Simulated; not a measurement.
# Cu2S2Fe2O2, r2SCAN +U: a self-consistent calculation at fixed positions

Program: an electronic-structure code (development build), plane waves with its own PAW datasets. The cell matches entry 7129253 of the Crystallography Open Database, at 1.048 times its volume per atom.

## Input

Lengths are in Å, energies in eV and positions fractional. Keys for the starting density, mixing and convergence are left out.

```yaml
crystal:
  lattice:
    - [3.882454, 0.0, 0.0]
    - [0.0, 3.882454, 0.0]
    - [0.0, 0.0, 8.781972]
  symmetry: { detect: false, time_reversal: true }
  atoms:
    - { symbol: Cu, position: [0.75, 0.25, 0.5], spin: 1.0 }
    - { symbol: Cu, position: [0.25, 0.75, 0.5], spin: 1.0 }
    - { symbol: S, position: [0.25, 0.25, 0.3442] }
    - { symbol: S, position: [0.75, 0.75, 0.6558] }
    - { symbol: Fe, position: [0.25, 0.75, 0.0], spin: 4.0 }
    - { symbol: Fe, position: [0.75, 0.25, 0.0], spin: 4.0 }
    - { symbol: O, position: [0.25, 0.25, 0.9256] }
    - { symbol: O, position: [0.75, 0.75, 0.0744] }
kpoints:
  mp_grid: { grid: [5, 5, 2], shift: [0.0, 0.0, 0.5] }
magnetization:
  spin_polarized: true
  magnetic_field: -7.9
scf:
  occupations: { method: gaussian, width: 0.0218 }
  lower_state_search: standard
hamiltonian:
  pseudopotentials: { kind: paw }
  xc: r2scan
  hubbard:
    projectors: all-electron-ortho-atomic
    sites:
      - { species: Cu, l: d, u: 3.83, j: 0.52 }
      - { species: Fe, l: d, u: 7.76, j: 0.69 }
basis:
  ecutwfc: 500
```

## Result

- Free energy: -25178.2785 eV per cell, -3147.2848 eV per atom (its zero depends on the PAW datasets)
- Energy extrapolated to zero smearing: -25178.2784 eV per cell
- Valence electrons: 94
- k-points at the start of the run: 25
- Spin: collinear
- Total spin moment of the cell: about -0.2 μB

Electrons near each atom are the smooth valence density's integral over a sphere (radii in Å: Cu 1.40, S 1.32, Fe 1.40, O 0.95). The spheres may overlap, only waves up to 11 Å⁻¹ are summed, and the values aren't ionic charges. The spin moments are the program's own, from other spheres that don't overlap.

| Atom | Electrons | Spin moment, μB |
|---|---|---|
| Cu 1 | 18.62 | -0.02 |
| Cu 2 | 18.62 | -0.02 |
| S 3 | 5.24 | -0.04 |
| S 4 | 5.24 | -0.04 |
| Fe 5 | 15.43 | 3.45 |
| Fe 6 | 15.43 | -3.46 |
| O 7 | 5.74 | -0.01 |
| O 8 | 5.74 | -0.01 |

Long-wave Fourier components of the smooth valence density, as its integral over the cell times exp(-iG·r), in electrons:

| h k l | d, Å | Re | Im |
|---|---|---|---|
| 0 0 1 | 8.782 | -1.90 | 0.00 |
| 0 0 2 | 4.391 | 62.7 | 0.00 |
| 0 1 1 | 3.551 | -0.88 | 0.00 |
| 0 1 -1 | 3.551 | 0.88 | 0.00 |
| 1 0 1 | 3.551 | -0.88 | 0.00 |
| 1 0 -1 | 3.551 | 0.88 | 0.00 |
| 0 0 3 | 2.927 | -0.38 | 0.00 |
| 0 1 2 | 2.909 | 11.7 | 0.00 |
| 0 1 -2 | 2.909 | -11.7 | 0.00 |
| 1 0 2 | 2.909 | 11.7 | 0.00 |
| 1 0 -2 | 2.909 | -11.7 | 0.00 |
| 1 1 0 | 2.745 | 36.5 | 0.00 |
| 1 -1 0 | 2.745 | -36.5 | 0.00 |
| 1 1 1 | 2.620 | -11.5 | 0.00 |

This state isn't known to be the ground state.
